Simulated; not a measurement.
# Ni, r2SCAN: a self-consistent calculation at fixed positions

Program: an electronic-structure code (development build), plane waves with its own PAW datasets. The system is an isolated atom, molecule or cluster in a periodic box.

## Input

Lengths are in Å, energies in eV and positions fractional. Keys for the starting density, mixing and convergence are left out.

```yaml
crystal:
  lattice:
    - [10.408344, 0.0, 0.0]
    - [0.0, 10.23941, 0.0]
    - [0.0, 0.0, 10.367956]
  atoms:
    - { symbol: Ni, position: [0.5, 0.5, 0.5], spin: 2.0 }
kpoints:
  mp_grid: { grid: [1, 1, 1], shift: [0.0, 0.0, 0.0] }
magnetization:
  spin_polarized: true
scf:
  occupations: { method: fermi_dirac }
hamiltonian:
  pseudopotentials: { kind: paw }
  xc: r2scan
basis:
  ecutwfc: 500
```

## Result

- Free energy: -5840.6378 eV per cell, -5840.6378 eV per atom (its zero depends on the PAW datasets)
- Energy extrapolated to zero smearing: -5840.6253 eV per cell
- Valence electrons: 18
- k-points at the start of the run: 1
- Spin: collinear
- Total spin moment of the cell: about 2.0 μB

Electrons near each atom are the smooth valence density's integral over a sphere (radii in Å: Ni 1.38). The spheres may overlap, only waves up to 11 Å⁻¹ are summed, and the values aren't ionic charges. The spin moments are the program's own, from other spheres that don't overlap.

| Atom | Electrons | Spin moment, μB |
|---|---|---|
| Ni 1 | 16.71 | 2.00 |

Long-wave Fourier components of the smooth valence density, as its integral over the cell times exp(-iG·r), in electrons:

| h k l | d, Å | Re | Im |
|---|---|---|---|
| 1 0 0 | 10.408 | -17.5 | 0.00 |
| 0 0 1 | 10.368 | -17.4 | 0.00 |
| 0 1 0 | 10.239 | -17.5 | 0.00 |
| 1 0 1 | 7.346 | 16.9 | 0.00 |
| 1 0 -1 | 7.346 | 16.9 | 0.00 |
| 1 1 0 | 7.299 | 17.0 | 0.00 |
| 1 -1 0 | 7.299 | 17.0 | 0.00 |
| 0 1 1 | 7.285 | 16.9 | 0.00 |
| 0 1 -1 | 7.285 | 16.9 | 0.00 |
| 1 1 1 | 5.968 | -16.5 | 0.00 |
| 1 1 -1 | 5.968 | -16.5 | 0.00 |
| 1 -1 1 | 5.968 | -16.5 | 0.00 |
| 1 -1 -1 | 5.968 | -16.5 | 0.00 |
| 2 0 0 | 5.204 | 16.1 | 0.00 |

A later search on this cell and these settings reached a state 5.9 meV per atom lower, so the state above isn't the ground state.
